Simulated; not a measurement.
# FeSiCo2, r2SCAN: a self-consistent calculation at fixed positions

Program: an electronic-structure code (development build), plane waves with its own PAW datasets. The cell is a known structure type with other elements put in, at an estimated volume. It was generated, and needn't be a real material.

## Input

Lengths are in Å, energies in eV and positions fractional. Keys for the starting density, mixing and convergence are left out.

```yaml
crystal:
  lattice:
    - [0.0, 2.672208, 2.672208]
    - [2.672208, 0.0, 2.672208]
    - [2.672208, 2.672208, 0.0]
  atoms:
    - { symbol: Fe, position: [0.0, 0.0, 0.0] }
    - { symbol: Si, position: [0.5, 0.5, 0.5] }
    - { symbol: Co, position: [0.25, 0.25, 0.25] }
    - { symbol: Co, position: [0.75, 0.75, 0.75] }
kpoints:
  mp_grid: { grid: [6, 6, 6], shift: [0.0, 0.0, 0.0] }
magnetization:
  spin_polarized: false
scf:
  occupations: { method: gaussian, width: 0.0751 }
  lower_state_search: "off"
hamiltonian:
  pseudopotentials: { kind: paw }
  xc: r2scan
basis:
  ecutwfc: 500
```

## Result

- Free energy: -15386.8852 eV per cell, -3846.7213 eV per atom (its zero depends on the PAW datasets)
- Energy extrapolated to zero smearing: -15386.8654 eV per cell
- Valence electrons: 54
- k-points at the start of the run: 16
- Spin: not polarised

Electrons near each atom are the smooth valence density's integral over a sphere (radii in Å: Fe 1.40, Si 1.40, Co 1.39). The spheres may overlap, only waves up to 11 Å⁻¹ are summed, and the values aren't ionic charges.

| Atom | Electrons |
|---|---|
| Fe 1 | 16.57 |
| Si 2 | 4.25 |
| Co 3 | 17.76 |
| Co 4 | 17.76 |

Long-wave Fourier components of the smooth valence density, as its integral over the cell times exp(-iG·r), in electrons:

| h k l | d, Å | Re | Im |
|---|---|---|---|
| 0 0 1 | 3.086 | 10.5 | 0.00 |
| 0 1 0 | 3.086 | 10.5 | 0.00 |
| 1 0 0 | 3.086 | 10.5 | 0.00 |
| 1 1 1 | 3.086 | 10.5 | 0.00 |
| 0 1 1 | 2.672 | -12.3 | 0.00 |
| 1 0 1 | 2.672 | -12.3 | 0.00 |
| 1 1 0 | 2.672 | -12.3 | 0.00 |
| 0 1 -1 | 1.889 | 26.0 | 0.00 |
| 1 0 -1 | 1.889 | 26.0 | 0.00 |
| 1 1 2 | 1.889 | 26.0 | 0.00 |
| 1 -1 0 | 1.889 | 26.0 | 0.00 |
| 1 2 1 | 1.889 | 26.0 | 0.00 |
| 2 1 1 | 1.889 | 26.0 | 0.00 |
| 0 1 2 | 1.611 | 6.76 | 0.00 |

This state isn't known to be the ground state.
